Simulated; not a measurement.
# Cs2PtSn6, PBEsol: a self-consistent calculation at fixed positions

Program: an electronic-structure code (development build), plane waves with its own PAW datasets. The cell is a crystal's, with a point defect. It was generated, and needn't be a real material.

## Input

Lengths are in Å, energies in eV and positions fractional. Keys for the starting density, mixing and convergence are left out.

```yaml
crystal:
  lattice:
    - [-2.494365, 2.539935, 5.563381]
    - [4.907228, -0.001175, -0.035819]
    - [2.492015, 7.422867, -5.47661]
  atoms:
    - { symbol: Cs, position: [0.015986, 0.997062, 0.006126] }
    - { symbol: Cs, position: [0.499397, 0.008995, 0.501851] }
    - { symbol: Pt, position: [0.964337, 0.655757, 0.677257] }
    - { symbol: Sn, position: [0.082352, 0.404095, 0.303325] }
    - { symbol: Sn, position: [0.621625, 0.414952, 0.80871] }
    - { symbol: Sn, position: [0.134894, 0.268797, 0.615021] }
    - { symbol: Sn, position: [0.649728, 0.25851, 0.138061] }
    - { symbol: Sn, position: [0.383133, 0.766075, 0.888129] }
    - { symbol: Sn, position: [0.891055, 0.754176, 0.373825] }
kpoints:
  mp_grid: { grid: [3, 4, 2], shift: [0.5, 0.5, 0.0] }
magnetization:
  spin_polarized: false
scf:
  occupations: { method: fermi_dirac, width: 0.0137 }
  lower_state_search: "off"
hamiltonian:
  pseudopotentials: { kind: paw }
  xc: pbesol
basis:
  ecutwfc: 420
```

## Result

- Free energy: -59255.0102 eV per cell, -6583.8900 eV per atom (its zero depends on the PAW datasets)
- Energy extrapolated to zero smearing: -59255.0080 eV per cell
- Valence electrons: 120
- k-points at the start of the run: 12
- Spin: not polarised

Electrons near each atom are the smooth valence density's integral over a sphere (radii in Å: Cs 1.40, Pt 1.40, Sn 1.40). The spheres may overlap, only waves up to 11 Å⁻¹ are summed, and the values aren't ionic charges.

| Atom | Electrons |
|---|---|
| Cs 1 | 6.73 |
| Cs 2 | 6.73 |
| Pt 3 | 16.97 |
| Sn 4 | 12.39 |
| Sn 5 | 12.31 |
| Sn 6 | 12.27 |
| Sn 7 | 12.21 |
| Sn 8 | 12.17 |
| Sn 9 | 12.28 |

Long-wave Fourier components of the smooth valence density, as its integral over the cell times exp(-iG·r), in electrons:

| h k l | d, Å | Re | Im |
|---|---|---|---|
| 0 0 1 | 9.022 | -7.63 | 12.7 |
| 1 0 0 | 5.972 | 18.3 | 5.41 |
| 1 0 -1 | 5.523 | -30.6 | 9.96 |
| 1 0 1 | 4.571 | -16.1 | -1.37 |
| 0 0 2 | 4.511 | -13.3 | 1.97 |
| 1 -1 -1 | 4.509 | -16.1 | -3.62 |
| 0 1 0 | 4.460 | -15.9 | 0.21 |
| 1 -1 0 | 4.335 | -8.91 | -14.3 |
| 0 1 1 | 4.312 | -7.23 | -10.4 |
| 1 0 -2 | 4.013 | -10.6 | 3.36 |
| 1 -1 -2 | 3.787 | 11.7 | 6.89 |
| 0 1 -1 | 3.744 | 14.4 | 3.80 |
| 1 -1 1 | 3.496 | 1.85 | 2.38 |
| 0 1 2 | 3.495 | 2.07 | 0.62 |

This state isn't known to be the ground state.
